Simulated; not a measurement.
# Cu2As2Li4, r2SCAN: a self-consistent calculation at fixed positions

Program: an electronic-structure code (development build), plane waves with its own PAW datasets. The cell is a known structure type with other elements put in, at an estimated volume. It was generated, and needn't be a real material.

## Input

Lengths are in Å, energies in eV and positions fractional. Keys for the starting density, mixing and convergence are left out.

```yaml
crystal:
  lattice:
    - [4.148132, 0.0, 0.0]
    - [-2.074066, 3.59239, 0.0]
    - [0.0, 0.0, 7.899086]
  atoms:
    - { symbol: Cu, position: [0.0, 0.0, 0.25] }
    - { symbol: Cu, position: [0.0, 0.0, 0.75] }
    - { symbol: As, position: [0.6667, 0.3333, 0.25] }
    - { symbol: As, position: [0.3334, 0.6667, 0.75] }
    - { symbol: Li, position: [0.6667, 0.3333, 0.5846] }
    - { symbol: Li, position: [0.3334, 0.6667, 0.0846] }
    - { symbol: Li, position: [0.6667, 0.3333, 0.9154] }
    - { symbol: Li, position: [0.3333, 0.6666, 0.4154] }
kpoints:
  mp_grid: { grid: [5, 5, 3], shift: [0.0, 0.0, 0.5] }
magnetization:
  spin_polarized: false
scf:
  occupations: { method: fermi_dirac }
  lower_state_search: "off"
hamiltonian:
  pseudopotentials: { kind: paw }
  xc: r2scan
basis:
  ecutwfc: 500
```

## Result

- Free energy: -23816.8463 eV per cell, -2977.1058 eV per atom (its zero depends on the PAW datasets)
- Energy extrapolated to zero smearing: -23816.8256 eV per cell
- Valence electrons: 80
- k-points at the start of the run: 38
- Spin: not polarised

Electrons near each atom are the smooth valence density's integral over a sphere (radii in Å: Cu 1.40, As 1.40, Li 1.40). The spheres may overlap, only waves up to 11 Å⁻¹ are summed, and the values aren't ionic charges.

| Atom | Electrons |
|---|---|
| Cu 1 | 18.66 |
| Cu 2 | 18.66 |
| As 3 | 14.34 |
| As 4 | 14.34 |
| Li 5 | 2.83 |
| Li 6 | 2.83 |
| Li 7 | 2.83 |
| Li 8 | 2.83 |

Long-wave Fourier components of the smooth valence density, as the integral over the cell of the density times exp(-iG·r), in electrons:

| h k l | d, Å | Re | Im |
|---|---|---|---|
| 0 0 2 | 3.950 | -51.8 | 0.00 |
| 0 1 0 | 3.592 | 16.0 | 0.00 |
| 1 0 0 | 3.592 | 16.0 | 0.00 |
| 1 -1 0 | 3.592 | 16.0 | 0.00 |
| 0 1 1 | 3.270 | -15.1 | 0.00 |
| 0 1 -1 | 3.270 | 15.1 | 0.00 |
| 1 0 1 | 3.270 | 15.1 | 0.00 |
| 1 0 -1 | 3.270 | -15.1 | 0.01 |
| 1 -1 1 | 3.270 | -15.1 | 0.00 |
| 1 -1 -1 | 3.270 | 15.1 | 0.00 |
| 0 1 2 | 2.658 | -19.9 | 0.00 |
| 0 1 -2 | 2.658 | -19.9 | 0.00 |
| 1 0 2 | 2.658 | -19.9 | 0.00 |
| 1 0 -2 | 2.658 | -19.9 | 0.00 |

This state isn't known to be the ground state.
